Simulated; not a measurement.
# YbSi2, r2SCANh: a self-consistent calculation at fixed positions

Program: an electronic-structure code (development build), plane waves with its own PAW datasets. The cell matches entry 1541295 of the Crystallography Open Database, at 1.037 times its volume per atom.

## Input

Lengths are in Å, energies in eV and positions fractional. Keys for the starting density, mixing and convergence are left out.

```yaml
crystal:
  lattice:
    - [1.903924, 3.297692, 0.0]
    - [-1.903924, 3.297692, 0.0]
    - [0.0, 0.0, 4.141979]
  atoms:
    - { symbol: Yb, position: [0.0, 0.0, 0.0] }
    - { symbol: Si, position: [0.3333, 0.3334, 0.5] }
    - { symbol: Si, position: [0.6666, 0.6667, 0.5] }
kpoints:
  mp_grid: { grid: [3, 3, 3], shift: [0, 0, 0] }
magnetization:
  spin_polarized: false
scf:
  occupations: { method: cold, width: 0.0332 }
hamiltonian:
  pseudopotentials: { kind: paw }
  xc: r2scanh
basis:
  ecutwfc: 500
```

## Result

The hybrid ran on the mesh above. Its free energy and density were then corrected to a 6×6×4 mesh, by adding the change that an r2SCAN run showed between the two meshes.

- Free energy: -15082.7390 eV per cell, -5027.5797 eV per atom (its zero depends on the PAW datasets)
- Valence electrons: 32
- k-points at the start of the run: 8
- Spin: not polarised

Electrons near each atom are the smooth valence density's integral over a sphere (radii in Å: Yb 1.40, Si 1.40). The spheres may overlap, only waves up to 11 Å⁻¹ are summed, and the values aren't ionic charges.

| Atom | Electrons |
|---|---|
| Yb 1 | 22.21 |
| Si 2 | 3.97 |
| Si 3 | 3.97 |

Long-wave Fourier components of the smooth valence density, as its integral over the cell times exp(-iG·r), in electrons:

| h k l | d, Å | Re | Im |
|---|---|---|---|
| 0 0 1 | 4.142 | 15.1 | 0.00 |
| 0 1 0 | 3.298 | 15.9 | 0.00 |
| 1 0 0 | 3.298 | 15.9 | 0.00 |
| 1 1 0 | 3.298 | 16.0 | 0.00 |
| 0 1 1 | 2.580 | 15.5 | 0.00 |
| 0 1 -1 | 2.580 | 15.5 | 0.00 |
| 1 0 1 | 2.580 | 15.5 | 0.00 |
| 1 0 -1 | 2.580 | 15.5 | 0.00 |
| 1 1 1 | 2.580 | 15.5 | 0.00 |
| 1 1 -1 | 2.580 | 15.5 | 0.00 |
| 0 0 2 | 2.071 | 12.5 | 0.00 |
| 1 -1 0 | 1.904 | 11.1 | 0.00 |
| 1 2 0 | 1.904 | 11.1 | 0.00 |
| 2 1 0 | 1.904 | 11.1 | 0.00 |

This state isn't known to be the ground state.
